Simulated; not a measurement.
# Lu2Si2Au2, r2SCAN: a self-consistent calculation at fixed positions

Program: an electronic-structure code (development build), plane waves with its own PAW datasets. The cell matches entry 1510227 of the Crystallography Open Database, at 0.993 times its volume per atom.

## Input

Lengths are in Å, energies in eV and positions fractional. Keys for the starting density, mixing and convergence are left out.

```yaml
crystal:
  lattice:
    - [2.1285, 3.686669, 0.0]
    - [-2.1285, 3.686669, 0.0]
    - [0.0, 0.0, 7.134241]
  atoms:
    - { symbol: Lu, position: [0.0, 0.0, 0.0] }
    - { symbol: Lu, position: [0.0, 0.0, 0.5] }
    - { symbol: Si, position: [0.3333, 0.3334, 0.295] }
    - { symbol: Si, position: [0.3334, 0.3333, 0.705] }
    - { symbol: Au, position: [0.6667, 0.6666, 0.222] }
    - { symbol: Au, position: [0.6666, 0.6667, 0.778] }
kpoints:
  mp_grid: { grid: [5, 5, 3], shift: [0.0, 0.0, 0.0] }
magnetization:
  spin_polarized: false
scf:
  occupations: { method: fermi_dirac }
  lower_state_search: "off"
hamiltonian:
  pseudopotentials: { kind: paw }
  xc: r2scan
basis:
  ecutwfc: 500
```

## Result

- Free energy: -57097.5257 eV per cell, -9516.2543 eV per atom (its zero depends on the PAW datasets)
- Energy extrapolated to zero smearing: -57097.5025 eV per cell
- Valence electrons: 96
- k-points at the start of the run: 24
- Spin: not polarised

Electrons near each atom are the smooth valence density's integral over a sphere (radii in Å: Lu 1.40, Si 1.40, Au 1.40). The spheres may overlap, only waves up to 11 Å⁻¹ are summed, and the values aren't ionic charges.

| Atom | Electrons |
|---|---|
| Lu 1 | 22.88 |
| Lu 2 | 22.97 |
| Si 3 | 3.56 |
| Si 4 | 3.56 |
| Au 5 | 18.16 |
| Au 6 | 18.16 |

Long-wave Fourier components of the smooth valence density, as the integral over the cell of the density times exp(-iG·r), in electrons:

| h k l | d, Å | Re | Im |
|---|---|---|---|
| 0 0 1 | 7.134 | 4.25 | 0.00 |
| 0 1 0 | 3.687 | 22.7 | 20.7 |
| 1 0 0 | 3.687 | 22.7 | 20.7 |
| 1 1 0 | 3.687 | 22.7 | -20.7 |
| 0 0 2 | 3.567 | 9.82 | 0.00 |
| 0 1 1 | 3.275 | -1.83 | 4.54 |
| 0 1 -1 | 3.275 | -1.82 | 4.53 |
| 1 0 1 | 3.275 | -1.82 | 4.53 |
| 1 0 -1 | 3.275 | -1.83 | 4.54 |
| 1 1 1 | 3.275 | -1.83 | -4.54 |
| 1 1 -1 | 3.275 | -1.83 | -4.54 |
| 0 1 2 | 2.564 | 40.8 | -15.3 |
| 0 1 -2 | 2.564 | 40.8 | -15.3 |
| 1 0 2 | 2.564 | 40.8 | -15.3 |

This state isn't known to be the ground state.
